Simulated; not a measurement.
# Pd4Cl4, PBE: a self-consistent calculation at fixed positions

Program: an electronic-structure code (development build), plane waves with its own PAW datasets. The cell is a known structure type with other elements put in, then strained and with its atoms displaced. It was generated, and needn't be a real material.

## Input

Lengths are in Å, energies in eV and positions fractional. Keys for the starting density, mixing and convergence are left out.

```yaml
crystal:
  lattice:
    - [-3.312411, 3.221463, 4.424064]
    - [3.210286, -3.165698, 4.30563]
    - [3.26905, 3.122337, -4.382234]
  atoms:
    - { symbol: Pd, position: [0.981132, 0.002003, 0.948432] }
    - { symbol: Pd, position: [0.007698, 0.537696, 0.995258] }
    - { symbol: Pd, position: [0.4894, 0.974186, 0.485877] }
    - { symbol: Pd, position: [0.012741, 0.97629, 0.471552] }
    - { symbol: Cl, position: [0.470704, 0.217282, 0.308076] }
    - { symbol: Cl, position: [0.168239, 0.447633, 0.721465] }
    - { symbol: Cl, position: [0.542054, 0.817192, 0.749379] }
    - { symbol: Cl, position: [0.792425, 0.589934, 0.246268] }
kpoints:
  mp_grid: { grid: [4, 4, 4], shift: [0.5, 0.0, 0.5] }
magnetization:
  spin_polarized: false
scf:
  occupations: { method: fermi_dirac }
  lower_state_search: "off"
hamiltonian:
  pseudopotentials: { kind: paw }
  xc: pbe
basis:
  ecutwfc: 420
```

## Result

- Free energy: -32209.9130 eV per cell, -4026.2391 eV per atom (its zero depends on the PAW datasets)
- Energy extrapolated to zero smearing: -32209.8255 eV per cell
- Valence electrons: 100
- k-points at the start of the run: 32
- Spin: not polarised

Electrons near each atom are the smooth valence density's integral over a sphere (radii in Å: Pd 1.40, Cl 1.28). The spheres may overlap, only waves up to 11 Å⁻¹ are summed, and the values aren't ionic charges.

| Atom | Electrons |
|---|---|
| Pd 1 | 17.00 |
| Pd 2 | 17.07 |
| Pd 3 | 17.32 |
| Pd 4 | 17.32 |
| Cl 5 | 6.23 |
| Cl 6 | 6.22 |
| Cl 7 | 6.29 |
| Cl 8 | 6.37 |

Long-wave Fourier components of the smooth valence density, as its integral over the cell times exp(-iG·r), in electrons:

| h k l | d, Å | Re | Im |
|---|---|---|---|
| 1 0 -1 | 5.261 | 24.7 | -0.38 |
| 1 0 0 | 5.162 | 23.8 | -0.26 |
| 0 1 0 | 5.144 | 24.1 | 8.93 |
| 0 1 -1 | 5.100 | -25.0 | -0.10 |
| 1 -1 0 | 4.562 | -0.55 | -2.69 |
| 0 0 1 | 4.502 | -3.10 | 1.43 |
| 1 1 -1 | 4.364 | 0.05 | 4.03 |
| 1 -1 -1 | 3.239 | 15.5 | 1.23 |
| 2 0 -1 | 3.195 | -8.61 | -0.28 |
| 1 -1 1 | 3.171 | -15.0 | 1.65 |
| 1 1 -2 | 3.145 | 8.67 | -5.88 |
| 1 1 0 | 3.122 | -8.35 | 3.37 |
| 0 2 -1 | 3.114 | 8.43 | -16.1 |
| 2 -1 -1 | 2.775 | -24.4 | 3.59 |

This state isn't known to be the ground state.
